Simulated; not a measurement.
# P2Se7VCs, PBE: a self-consistent calculation at fixed positions

Program: an electronic-structure code (development build), plane waves with its own PAW datasets. The cell is a known structure type with other elements put in, at an estimated volume. It was generated, and needn't be a real material.

## Input

Lengths are in Å, energies in eV and positions fractional. Keys for the starting density, mixing and convergence are left out.

```yaml
crystal:
  lattice:
    - [4.439755, 4.912896, 0.0]
    - [4.439755, -4.912896, 0.0]
    - [0.987184, 0.0, -6.876082]
  atoms:
    - { symbol: P, position: [0.9455, 0.6605, 0.5806] }
    - { symbol: P, position: [0.3395, 0.0545, 0.4194] }
    - { symbol: Se, position: [0.6826, 0.6338, 0.7743] }
    - { symbol: Se, position: [0.3662, 0.3174, 0.2257] }
    - { symbol: Se, position: [0.8561, 0.5295, 0.3352] }
    - { symbol: Se, position: [0.4705, 0.1439, 0.6648] }
    - { symbol: Se, position: [0.1842, 0.5564, 0.7199] }
    - { symbol: Se, position: [0.4436, 0.8158, 0.2801] }
    - { symbol: Se, position: [0.0068, 0.9932, 0.5] }
    - { symbol: V, position: [0.4975, 0.5025, 0.5] }
    - { symbol: Cs, position: [0.89532, 0.10468, 0.0] }
kpoints:
  mp_grid: { grid: [3, 3, 3], shift: [0.5, 0.5, 0.5] }
magnetization:
  spin_polarized: false
scf:
  occupations: { method: gaussian, width: 0.1908 }
  lower_state_search: "off"
hamiltonian:
  pseudopotentials: { kind: paw }
  xc: pbe
basis:
  ecutwfc: 420
```

## Result

- Free energy: -48381.3663 eV per cell, -4398.3060 eV per atom (its zero depends on the PAW datasets)
- Energy extrapolated to zero smearing: -48381.2914 eV per cell
- Valence electrons: 144
- k-points at the start of the run: 10
- Spin: not polarised

Electrons near each atom are the smooth valence density's integral over a sphere (radii in Å: P 1.39, Se 1.40, V 1.40, Cs 1.40). The spheres may overlap, only waves up to 11 Å⁻¹ are summed, and the values aren't ionic charges.

| Atom | Electrons |
|---|---|
| P 1 | 5.68 |
| P 2 | 5.68 |
| Se 3 | 15.25 |
| Se 4 | 15.25 |
| Se 5 | 15.23 |
| Se 6 | 15.23 |
| Se 7 | 15.26 |
| Se 8 | 15.26 |
| Se 9 | 15.26 |
| V 10 | 12.23 |
| Cs 11 | 6.69 |

Long-wave Fourier components of the smooth valence density, as its integral over the cell times exp(-iG·r), in electrons:

| h k l | d, Å | Re | Im |
|---|---|---|---|
| 0 0 1 | 6.876 | -42.5 | 0.00 |
| 1 0 0 | 6.551 | -18.9 | -5.83 |
| 0 1 0 | 6.551 | -18.9 | 5.83 |
| 1 0 1 | 5.016 | -3.00 | 10.2 |
| 0 1 1 | 5.016 | -3.00 | -10.2 |
| 1 -1 0 | 4.913 | 18.6 | -14.5 |
| 0 1 -1 | 4.510 | 6.90 | 0.07 |
| 1 0 -1 | 4.510 | 6.90 | -0.07 |
| 1 1 0 | 4.395 | -8.25 | 0.00 |
| 1 -1 1 | 3.997 | -7.34 | 16.6 |
| 1 -1 -1 | 3.997 | -7.34 | 16.6 |
| 1 1 1 | 3.968 | -23.5 | 0.00 |
| 1 1 -1 | 3.485 | 10.2 | 0.00 |
| 0 0 2 | 3.438 | -29.0 | 0.00 |

This state isn't known to be the ground state.
